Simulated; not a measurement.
# Na2Sb2O6, revPBE: a self-consistent calculation at fixed positions

Program: an electronic-structure code (development build), plane waves with its own PAW datasets. The cell is strained, with displaced atoms. It was generated, and needn't be a real material.

## Input

Lengths are in Å, energies in eV and positions fractional. Keys for the starting density, mixing and convergence are left out.

```yaml
crystal:
  lattice:
    - [2.669549, 4.547385, 0.174205]
    - [-2.716128, 4.574277, 0.062848]
    - [0.127086, -2.903438, 5.24853]
  atoms:
    - { symbol: Na, position: [0.619953, 0.639581, 0.904464] }
    - { symbol: Na, position: [0.331403, 0.369935, 0.085573] }
    - { symbol: Sb, position: [0.858608, 0.824695, 0.528069] }
    - { symbol: Sb, position: [0.176829, 0.152853, 0.473651] }
    - { symbol: O, position: [0.819766, 0.041582, 0.29075] }
    - { symbol: O, position: [0.44147, 0.821284, 0.292616] }
    - { symbol: O, position: [0.013987, 0.443525, 0.284856] }
    - { symbol: O, position: [0.185067, 0.961612, 0.720723] }
    - { symbol: O, position: [0.563934, 0.193159, 0.721194] }
    - { symbol: O, position: [0.988251, 0.546469, 0.718748] }
kpoints:
  mp_grid: { grid: [4, 4, 4], shift: [0.5, 0.0, 0.0] }
magnetization:
  spin_polarized: false
scf:
  occupations: { method: gaussian, width: 0.0125 }
  lower_state_search: "off"
hamiltonian:
  pseudopotentials: { kind: paw }
  xc: revpbe
basis:
  ecutwfc: 420
```

## Result

- Free energy: -19370.5672 eV per cell, -1937.0567 eV per atom (its zero depends on the PAW datasets)
- Energy extrapolated to zero smearing: -19370.5672 eV per cell
- Valence electrons: 84
- k-points at the start of the run: 32
- Spin: not polarised

Electrons near each atom are the smooth valence density's integral over a sphere (radii in Å: Na 1.40, Sb 1.40, O 0.95). The spheres may overlap, only waves up to 11 Å⁻¹ are summed, and the values aren't ionic charges.

| Atom | Electrons |
|---|---|
| Na 1 | 8.38 |
| Na 2 | 8.36 |
| Sb 3 | 13.90 |
| Sb 4 | 14.02 |
| O 5 | 5.71 |
| O 6 | 5.80 |
| O 7 | 5.83 |
| O 8 | 5.75 |
| O 9 | 5.72 |
| O 10 | 5.79 |

Long-wave Fourier components of the smooth valence density, as the integral over the cell of the density times exp(-iG·r), in electrons:

| h k l | d, Å | Re | Im |
|---|---|---|---|
| 0 0 1 | 5.319 | -17.5 | 0.80 |
| 1 0 0 | 4.505 | 7.92 | -2.71 |
| 0 1 0 | 4.460 | 5.81 | 0.47 |
| 1 1 -1 | 4.322 | 8.11 | -1.52 |
| 1 1 0 | 4.048 | -15.8 | -0.33 |
| 0 1 -1 | 4.040 | -14.6 | -0.16 |
| 1 0 -1 | 3.888 | -14.9 | 0.63 |
| 1 0 1 | 3.114 | -21.3 | -1.19 |
| 0 1 1 | 3.015 | -22.1 | -1.22 |
| 1 1 -2 | 2.927 | -23.8 | -0.24 |
| 1 -1 0 | 2.691 | 15.8 | -0.46 |
| 1 1 1 | 2.680 | 6.19 | 1.09 |
| 0 0 2 | 2.659 | -2.23 | 1.53 |
| 1 2 -1 | 2.659 | 17.8 | 0.84 |

This state isn't known to be the ground state.
